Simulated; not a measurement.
# Ag2Ge2Ca, r2SCAN: a self-consistent calculation at fixed positions

Program: an electronic-structure code (development build), plane waves with its own PAW datasets. The cell is strained, with displaced atoms. It was generated, and needn't be a real material.

## Input

Lengths are in Å, energies in eV and positions fractional. Keys for the starting density, mixing and convergence are left out.

```yaml
crystal:
  lattice:
    - [-0.04658, 4.413984, -0.012346]
    - [4.541059, -0.04658, -0.01098]
    - [2.261098, 2.199284, -5.560971]
  atoms:
    - { symbol: Ag, position: [0.749373, 0.251127, 0.493052] }
    - { symbol: Ag, position: [0.260977, 0.753431, 0.509223] }
    - { symbol: Ge, position: [0.391261, 0.420452, 0.20511] }
    - { symbol: Ge, position: [0.62301, 0.631045, 0.756407] }
    - { symbol: Ca, position: [0.029555, 0.966506, 0.006479] }
kpoints:
  mp_grid: { grid: [5, 4, 3], shift: [0.5, 0.0, 0.5] }
magnetization:
  spin_polarized: false
scf:
  occupations: { method: gaussian, width: 0.0208 }
  lower_state_search: "off"
hamiltonian:
  pseudopotentials: { kind: paw }
  xc: r2scan
basis:
  ecutwfc: 500
```

## Result

- Free energy: -25636.6891 eV per cell, -5127.3378 eV per atom (its zero depends on the PAW datasets)
- Energy extrapolated to zero smearing: -25636.6890 eV per cell
- Valence electrons: 76
- k-points at the start of the run: 31
- Spin: not polarised

Electrons near each atom are the smooth valence density's integral over a sphere (radii in Å: Ag 1.40, Ge 1.40, Ca 1.40). The spheres may overlap, only waves up to 11 Å⁻¹ are summed, and the values aren't ionic charges.

| Atom | Electrons |
|---|---|
| Ag 1 | 18.07 |
| Ag 2 | 18.11 |
| Ge 3 | 12.91 |
| Ge 4 | 12.99 |
| Ca 5 | 8.31 |

Long-wave Fourier components of the smooth valence density, as its integral over the cell times exp(-iG·r), in electrons:

| h k l | d, Å | Re | Im |
|---|---|---|---|
| 0 0 1 | 5.549 | -21.4 | 0.38 |
| 0 1 1 | 4.210 | -11.6 | 1.93 |
| 0 1 0 | 4.195 | -10.7 | 4.35 |
| 1 0 1 | 4.109 | -8.09 | -2.99 |
| 1 0 0 | 4.093 | -11.1 | -0.50 |
| 1 -1 0 | 3.198 | -1.22 | 0.55 |
| 1 1 1 | 3.132 | -0.50 | -0.38 |
| 0 1 2 | 2.875 | 18.4 | 1.45 |
| 0 1 -1 | 2.861 | 14.9 | -1.17 |
| 1 0 2 | 2.843 | 10.9 | 0.56 |
| 1 0 -1 | 2.827 | 14.7 | -2.41 |
| 0 0 2 | 2.775 | 11.8 | -4.99 |
| 1 -1 1 | 2.772 | 32.4 | -1.83 |
| 1 -1 -1 | 2.770 | 30.4 | -2.08 |

This state isn't known to be the ground state.
